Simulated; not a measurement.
# Mg4La, a composed functional: a self-consistent calculation at fixed positions

Program: an electronic-structure code (development build), plane waves with its own PAW datasets. The cell is a known structure type with other elements put in, at an estimated volume. It was generated, and needn't be a real material.

## Input

Lengths are in Å, energies in eV and positions fractional. Keys for the starting density, mixing and convergence are left out.

```yaml
crystal:
  lattice:
    - [0.0, 4.355399, 0.0]
    - [4.355399, 0.0, 0.0]
    - [2.1777, 2.1777, -5.274429]
  atoms:
    - { symbol: Mg, position: [0.38, 0.38, 0.24] }
    - { symbol: Mg, position: [0.62, 0.62, 0.76] }
    - { symbol: La, position: [0.0, 0.0, 0.0] }
    - { symbol: Mg, position: [0.75, 0.25, 0.5] }
    - { symbol: Mg, position: [0.25, 0.75, 0.5] }
kpoints:
  mp_grid: { grid: [5, 5, 4], shift: [0.5, 0.5, 0.0] }
magnetization:
  spin_polarized: false
scf:
  occupations: { method: fermi_dirac }
  lower_state_search: "off"
hamiltonian:
  pseudopotentials: { kind: paw }
  xc: { exchange: { pbe: 0.25, b88: 0.75 }, correlation: lyp }
basis:
  ecutwfc: 420
```

## Result

- Free energy: -13965.3643 eV per cell, -2793.0729 eV per atom (its zero depends on the PAW datasets)
- Energy extrapolated to zero smearing: -13965.2762 eV per cell
- Valence electrons: 51
- k-points at the start of the run: 33
- Spin: not polarised

Electrons near each atom are the smooth valence density's integral over a sphere (radii in Å: Mg 1.40, La 1.40). The spheres may overlap, only waves up to 11 Å⁻¹ are summed, and the values aren't ionic charges.

| Atom | Electrons |
|---|---|
| Mg 1 | 9.34 |
| Mg 2 | 9.34 |
| La 3 | 8.30 |
| Mg 4 | 9.30 |
| Mg 5 | 9.30 |

Long-wave Fourier components of the smooth valence density, as its integral over the cell times exp(-iG·r), in electrons:

| h k l | d, Å | Re | Im |
|---|---|---|---|
| 0 0 1 | 5.274 | -8.66 | 0.00 |
| 0 1 1 | 4.026 | -5.71 | 0.00 |
| 1 0 1 | 4.026 | -5.71 | 0.00 |
| 0 1 0 | 4.026 | -5.71 | 0.00 |
| 1 0 0 | 4.026 | -5.71 | 0.00 |
| 1 1 1 | 3.080 | 4.08 | 0.00 |
| 1 -1 0 | 3.080 | 4.10 | 0.00 |
| 0 1 2 | 2.736 | 12.0 | 0.00 |
| 0 1 -1 | 2.736 | 12.0 | 0.00 |
| 1 0 2 | 2.736 | 12.0 | 0.00 |
| 1 0 -1 | 2.736 | 12.0 | 0.00 |
| 1 1 2 | 2.660 | 17.4 | 0.00 |
| 1 1 0 | 2.660 | 17.4 | 0.00 |
| 1 -1 1 | 2.660 | 17.4 | 0.00 |

This state isn't known to be the ground state.
